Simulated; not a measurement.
# Re2V4F7, r2SCAN: a self-consistent calculation at fixed positions

Program: an electronic-structure code (development build), plane waves with its own PAW datasets. The cell is a crystal's, with a point defect. It was generated, and needn't be a real material.

## Input

Lengths are in Å, energies in eV and positions fractional. Keys for the starting density, mixing and convergence are left out.

```yaml
crystal:
  lattice:
    - [-0.057694, 4.570567, 4.582524]
    - [4.566509, -0.035679, 4.560509]
    - [4.514821, 4.496865, 0.016008]
  atoms:
    - { symbol: Re, position: [0.000502, 0.998396, 0.016018] }
    - { symbol: Re, position: [0.253901, 0.262174, 0.216606] }
    - { symbol: V, position: [0.638913, 0.615197, 0.622164] }
    - { symbol: V, position: [0.12515, 0.626562, 0.635078] }
    - { symbol: V, position: [0.620479, 0.623968, 0.131002] }
    - { symbol: V, position: [0.635631, 0.118741, 0.626053] }
    - { symbol: F, position: [0.409332, 0.382662, 0.377381] }
    - { symbol: F, position: [0.410346, 0.846168, 0.877126] }
    - { symbol: F, position: [0.374507, 0.39017, 0.832103] }
    - { symbol: F, position: [0.872992, 0.411111, 0.885017] }
    - { symbol: F, position: [0.843555, 0.395868, 0.391954] }
    - { symbol: F, position: [0.848597, 0.879993, 0.861606] }
    - { symbol: F, position: [0.862107, 0.868311, 0.440391] }
kpoints:
  mp_grid: { grid: [4, 4, 4], shift: [0.5, 0.5, 0.5] }
magnetization:
  spin_polarized: false
scf:
  occupations: { method: fermi_dirac }
  lower_state_search: "off"
hamiltonian:
  pseudopotentials: { kind: paw }
  xc: r2scan
total_charge: -2
basis:
  ecutwfc: 500
```

## Result

- Free energy: -39059.5513 eV per cell, -3004.5809 eV per atom (its zero depends on the PAW datasets)
- Energy extrapolated to zero smearing: -39059.1848 eV per cell
- Valence electrons: 133
- k-points at the start of the run: 32
- Spin: not polarised

Electrons near each atom are the smooth valence density's integral over a sphere (radii in Å: Re 1.40, V 1.40, F 0.96). The spheres may overlap, only waves up to 11 Å⁻¹ are summed, and the values aren't ionic charges.

| Atom | Electrons |
|---|---|
| Re 1 | 13.35 |
| Re 2 | 13.40 |
| V 3 | 12.01 |
| V 4 | 12.09 |
| V 5 | 12.12 |
| V 6 | 12.23 |
| F 7 | 6.78 |
| F 8 | 6.78 |
| F 9 | 6.84 |
| F 10 | 6.80 |
| F 11 | 6.79 |
| F 12 | 6.80 |
| F 13 | 6.82 |

Long-wave Fourier components of the smooth valence density, as its integral over the cell times exp(-iG·r), in electrons:

| h k l | d, Å | Re | Im |
|---|---|---|---|
| 1 0 0 | 5.326 | -2.10 | 12.6 |
| 0 1 0 | 5.292 | -11.8 | 2.10 |
| 1 1 1 | 5.237 | -6.96 | -13.3 |
| 0 0 1 | 5.213 | 0.35 | 10.6 |
| 0 1 1 | 4.569 | -2.27 | 4.07 |
| 1 1 0 | 4.563 | 0.04 | 7.07 |
| 1 0 1 | 4.551 | -1.56 | -8.87 |
| 1 -1 0 | 3.263 | 23.9 | 0.15 |
| 2 1 1 | 3.236 | 13.1 | 0.31 |
| 1 0 -1 | 3.231 | 13.2 | -5.77 |
| 1 2 1 | 3.227 | 23.7 | 0.56 |
| 0 1 -1 | 3.209 | 23.5 | -1.01 |
| 1 1 2 | 3.186 | 13.4 | -2.10 |
| 1 -1 -1 | 2.775 | 16.1 | 24.2 |

This state isn't known to be the ground state.
